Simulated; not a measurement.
# Sr4Nb2Al6, a composed functional: a self-consistent calculation at fixed positions

Program: an electronic-structure code (development build), plane waves with its own PAW datasets. The cell is a known structure type with other elements put in, then strained and with its atoms displaced. It was generated, and needn't be a real material.

## Input

Lengths are in Å, energies in eV and positions fractional. Keys for the starting density, mixing and convergence are left out.

```yaml
crystal:
  lattice:
    - [6.372202, 0.035108, 0.063988]
    - [-3.155697, 5.621023, 0.002862]
    - [0.10186, 0.06407, 10.048921]
  atoms:
    - { symbol: Sr, position: [0.370259, 0.69575, 0.050613] }
    - { symbol: Sr, position: [0.640293, 0.367441, 0.534985] }
    - { symbol: Sr, position: [0.353119, 0.671485, 0.451195] }
    - { symbol: Sr, position: [0.636884, 0.337115, 0.943707] }
    - { symbol: Nb, position: [0.923526, 0.953469, 0.033909] }
    - { symbol: Nb, position: [0.025089, 0.004252, 0.535778] }
    - { symbol: Al, position: [0.88458, 0.712212, 0.255683] }
    - { symbol: Al, position: [0.23414, 0.894692, 0.751506] }
    - { symbol: Al, position: [0.285783, 0.114044, 0.245622] }
    - { symbol: Al, position: [0.099962, 0.322439, 0.753253] }
    - { symbol: Al, position: [0.846323, 0.141871, 0.25108] }
    - { symbol: Al, position: [0.660046, 0.754852, 0.773317] }
kpoints:
  mp_grid: { grid: [3, 3, 2], shift: [0.5, 0.5, 0.0] }
magnetization:
  spin_polarized: false
scf:
  occupations: { method: fermi_dirac }
  lower_state_search: "off"
hamiltonian:
  pseudopotentials: { kind: paw }
  xc: { exchange: r2scan, correlation: pbe }
basis:
  ecutwfc: 500
```

## Result

- Free energy: -26584.2111 eV per cell, -2215.3509 eV per atom (its zero depends on the PAW datasets)
- Energy extrapolated to zero smearing: -26584.0640 eV per cell
- Valence electrons: 84
- k-points at the start of the run: 10
- Spin: not polarised

Electrons near each atom are the smooth valence density's integral over a sphere (radii in Å: Sr 1.40, Nb 1.40, Al 1.40). The spheres may overlap, only waves up to 11 Å⁻¹ are summed, and the values aren't ionic charges.

| Atom | Electrons |
|---|---|
| Sr 1 | 8.04 |
| Sr 2 | 8.01 |
| Sr 3 | 7.98 |
| Sr 4 | 8.01 |
| Nb 5 | 11.09 |
| Nb 6 | 10.93 |
| Al 7 | 1.97 |
| Al 8 | 1.79 |
| Al 9 | 1.85 |
| Al 10 | 1.74 |
| Al 11 | 1.88 |
| Al 12 | 1.82 |

Long-wave Fourier components of the smooth valence density, as its integral over the cell times exp(-iG·r), in electrons:

| h k l | d, Å | Re | Im |
|---|---|---|---|
| 0 0 1 | 10.047 | 0.09 | -0.35 |
| 0 1 0 | 5.638 | 8.62 | 5.04 |
| 1 0 0 | 5.572 | 3.19 | 2.85 |
| 1 -1 0 | 5.522 | 13.1 | -0.71 |
| 0 0 2 | 5.023 | 31.7 | -6.57 |
| 0 1 1 | 4.943 | 7.64 | 1.39 |
| 1 0 1 | 4.923 | -4.39 | 5.58 |
| 0 1 -1 | 4.891 | -4.00 | 4.80 |
| 1 -1 1 | 4.862 | 4.64 | 4.34 |
| 1 0 -1 | 4.825 | 1.15 | 6.96 |
| 1 -1 -1 | 4.816 | -6.93 | 2.97 |
| 1 0 2 | 3.776 | 0.12 | -4.66 |
| 0 1 2 | 3.774 | 5.68 | -5.17 |
| 1 -1 2 | 3.737 | 8.55 | -7.85 |

This state isn't known to be the ground state.
